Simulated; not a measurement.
# S2TbRb, a composed functional: a self-consistent calculation at fixed positions

Program: an electronic-structure code (development build), plane waves with its own PAW datasets. The cell is a known structure type with other elements put in, then strained and with its atoms displaced. It was generated, and needn't be a real material.

## Input

Lengths are in Å, energies in eV and positions fractional. Keys for the starting density, mixing and convergence are left out.

```yaml
crystal:
  lattice:
    - [2.018236, 3.495777, 0.000902]
    - [-2.017399, 3.495293, 0.001173]
    - [-0.000785, -2.328121, 7.529805]
  atoms:
    - { symbol: S, position: [0.219328, 0.260535, 0.705219] }
    - { symbol: S, position: [0.758569, 0.769202, 0.299113] }
    - { symbol: Tb, position: [0.521109, 0.477964, 0.494184], spin: 6.0 }
    - { symbol: Rb, position: [0.991669, 0.999805, 0.003947] }
kpoints:
  mp_grid: { grid: [5, 5, 3], shift: [0, 0, 0] }
magnetization:
  spin_polarized: true
scf:
  occupations: { method: fermi_dirac }
hamiltonian:
  pseudopotentials: { kind: paw }
  xc: { exchange: pbe, correlation: pbe, exx: { coeff: 0.19 } }
basis:
  ecutwfc: 420
```

## Result

- Free energy: -15025.8053 eV per cell, -3756.4513 eV per atom (its zero depends on the PAW datasets)
- Energy extrapolated to zero smearing: -15025.8053 eV per cell
- Valence electrons: 40
- k-points at the start of the run: 38
- Spin: collinear
- Total spin moment of the cell: about 6.0 μB

Electrons near each atom are the smooth valence density's integral over a sphere (radii in Å: S 1.32, Tb 1.40, Rb 1.40). The spheres may overlap, only waves up to 11 Å⁻¹ are summed, and the values aren't ionic charges. The spin moments are the program's own, from other spheres that don't overlap.

| Atom | Electrons | Spin moment, μB |
|---|---|---|
| S 1 | 5.40 | -0.02 |
| S 2 | 5.44 | -0.02 |
| Tb 3 | 16.61 | 5.97 |
| Rb 4 | 7.50 | 0.00 |

Long-wave Fourier components of the smooth valence density, as its integral over the cell times exp(-iG·r), in electrons:

| h k l | d, Å | Re | Im |
|---|---|---|---|
| 0 0 1 | 7.530 | -12.5 | -0.74 |
| 0 0 2 | 3.765 | 12.4 | 0.87 |
| 1 0 0 | 3.454 | -6.74 | 2.00 |
| 1 1 -1 | 3.454 | -6.71 | 0.76 |
| 0 1 0 | 3.454 | -7.37 | -1.76 |
| 1 1 0 | 3.340 | 10.8 | 0.47 |
| 1 0 -1 | 3.339 | 10.6 | -2.26 |
| 0 1 -1 | 3.338 | 10.9 | 1.89 |
| 1 0 1 | 2.973 | 20.3 | -0.69 |
| 0 1 1 | 2.972 | 20.4 | 1.33 |
| 1 1 -2 | 2.971 | 20.3 | -0.32 |
| 1 1 1 | 2.765 | -5.01 | -0.42 |
| 1 0 -2 | 2.764 | -4.74 | 2.80 |
| 0 1 -2 | 2.764 | -4.55 | -0.70 |

This state isn't known to be the ground state. An open f shell has many self-consistent states, and a run often ends in a higher one.
